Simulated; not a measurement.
# Au4In2Nd2, PBE: a self-consistent calculation at fixed positions

Program: an electronic-structure code (development build), plane waves with its own PAW datasets. The cell matches entry 1510425 of the Crystallography Open Database, at 1.024 times its volume per atom.

## Input

Lengths are in Å, energies in eV and positions fractional. Keys for the starting density, mixing and convergence are left out.

```yaml
crystal:
  lattice:
    - [0.0, 7.08471285, 7.08471285]
    - [3.54235643, 0.0, 3.54235643]
    - [3.54235643, 3.54235643, 0.0]
  atoms:
    - { symbol: Au, position: [0.125, 0.25, 0.25] }
    - { symbol: Au, position: [0.625, 0.25, 0.25] }
    - { symbol: Au, position: [0.375, 0.75, 0.75] }
    - { symbol: Au, position: [0.875, 0.75, 0.75] }
    - { symbol: In, position: [0.0, 0.0, 0.0] }
    - { symbol: In, position: [0.5, 0.0, 0.0] }
    - { symbol: Nd, position: [0.25, 0.5, 0.5] }
    - { symbol: Nd, position: [0.75, 0.5, 0.5] }
  symmetry: { detect: false, time_reversal: true }
kpoints:
  mp_grid: { grid: [3, 5, 5], shift: [0.5, 0.5, 0.5] }
magnetization:
  spin_polarized: true
scf:
  occupations: { method: fermi_dirac }
  lower_state_search: "off"
hamiltonian:
  pseudopotentials: { kind: paw }
  xc: pbe
basis:
  ecutwfc: 420
```

## Result

- Free energy: -78460.3356 eV per cell, -9807.5419 eV per atom (its zero depends on the PAW datasets)
- Energy extrapolated to zero smearing: -78460.1292 eV per cell
- Valence electrons: 130
- k-points at the start of the run: 38
- Spin: collinear
- Total spin moment of the cell: about 0.0 μB

Electrons near each atom are the smooth valence density's integral over a sphere (radii in Å: Au 1.40, In 1.40, Nd 1.40). The spheres may overlap, only waves up to 11 Å⁻¹ are summed, and the values aren't ionic charges. The spin moments are the program's own, from other spheres that don't overlap.

| Atom | Electrons | Spin moment, μB |
|---|---|---|
| Au 1 | 17.87 | 0.00 |
| Au 2 | 17.87 | 0.00 |
| Au 3 | 17.87 | 0.00 |
| Au 4 | 17.87 | 0.00 |
| In 5 | 11.43 | 0.00 |
| In 6 | 11.43 | 0.00 |
| Nd 7 | 11.61 | -3.27 |
| Nd 8 | 11.61 | 3.27 |

Long-wave Fourier components of the smooth valence density, as its integral over the cell times exp(-iG·r), in electrons:

| h k l | d, Å | Re | Im |
|---|---|---|---|
| 0 0 1 | 4.090 | 0.91 | 0.00 |
| 0 1 0 | 4.090 | 0.91 | 0.00 |
| 2 1 1 | 4.090 | 0.91 | 0.00 |
| 2 0 0 | 4.090 | 0.91 | 0.00 |
| 0 1 1 | 3.542 | -20.4 | 0.00 |
| 2 0 1 | 3.542 | -20.4 | 0.00 |
| 2 1 0 | 3.542 | -20.4 | 0.00 |
| 0 1 -1 | 2.505 | 61.6 | 0.00 |
| 2 1 2 | 2.505 | 61.6 | 0.00 |
| 2 2 1 | 2.505 | 61.6 | 0.00 |
| 2 0 -1 | 2.505 | 61.6 | 0.00 |
| 2 -1 0 | 2.505 | 61.6 | 0.00 |
| 4 1 1 | 2.505 | 61.6 | 0.00 |
| 2 2 2 | 2.136 | 2.88 | 0.00 |

This state isn't known to be the ground state. An open f shell has many self-consistent states, and a run often ends in a higher one.
